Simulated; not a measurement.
# CNH5, a composed functional: a self-consistent calculation at fixed positions

Program: an electronic-structure code (development build), plane waves with its own PAW datasets. The system is an isolated atom, molecule or cluster in a periodic box.

## Input

Lengths are in Å, energies in eV and positions fractional. Keys for the starting density, mixing and convergence are left out.

```yaml
crystal:
  lattice:
    - [12.138139, 0.0, 0.0]
    - [0.0, 13.016063, 0.0]
    - [0.0, 0.0, 12.288205]
  atoms:
    - { symbol: C, position: [0.511794929, 0.543047085, 0.527795668] }
    - { symbol: "N", position: [0.430226272, 0.457438879, 0.4933419] }
    - { symbol: H, position: [0.459177714, 0.598792181, 0.562798228] }
    - { symbol: H, position: [0.569773728, 0.515977396, 0.575027741] }
    - { symbol: H, position: [0.538667911, 0.580422252, 0.448728149] }
    - { symbol: H, position: [0.479631476, 0.429090717, 0.424972259] }
    - { symbol: H, position: [0.441813733, 0.401207819, 0.552495383] }
kpoints:
  mp_grid: { grid: [1, 1, 1], shift: [0.0, 0.0, 0.0] }
magnetization:
  spin_polarized: false
scf:
  occupations: { method: fixed }
  lower_state_search: "off"
hamiltonian:
  pseudopotentials: { kind: paw }
  xc: { exchange: r2scan, correlation: pbesol }
basis:
  ecutwfc: 500
```

## Result

- Free energy: -719.6143 eV per cell, -102.8020 eV per atom (its zero depends on the PAW datasets)
- Valence electrons: 14
- k-points at the start of the run: 1
- Spin: not polarised

Electrons near each atom are the smooth valence density's integral over a sphere (radii in Å: C 1.06, N 1.02, H 0.66). The spheres may overlap, only waves up to 11 Å⁻¹ are summed, and the values aren't ionic charges.

| Atom | Electrons |
|---|---|
| C 1 | 4.70 |
| N 2 | 5.29 |
| H 3 | 0.94 |
| H 4 | 1.05 |
| H 5 | 0.84 |
| H 6 | 0.86 |
| H 7 | 0.94 |

Long-wave Fourier components of the smooth valence density, as its integral over the cell times exp(-iG·r), in electrons:

| h k l | d, Å | Re | Im |
|---|---|---|---|
| 0 1 0 | 13.016 | -12.8 | -0.08 |
| 0 0 1 | 12.288 | -13.2 | 0.81 |
| 1 0 0 | 12.138 | -12.8 | -2.00 |
| 0 1 1 | 8.935 | 11.7 | -0.62 |
| 0 1 -1 | 8.935 | 12.4 | 0.84 |
| 1 1 0 | 8.877 | 10.8 | 1.76 |
| 1 -1 0 | 8.877 | 12.6 | 1.87 |
| 1 0 1 | 8.636 | 12.0 | 1.19 |
| 1 0 -1 | 8.636 | 12.2 | 2.72 |
| 1 1 1 | 7.196 | -9.69 | -1.02 |
| 1 1 -1 | 7.196 | -10.7 | -2.50 |
| 1 -1 1 | 7.196 | -12.1 | -1.15 |
| 1 -1 -1 | 7.196 | -11.7 | -2.44 |
| 0 2 0 | 6.508 | 9.65 | 0.21 |

This state isn't known to be the ground state.
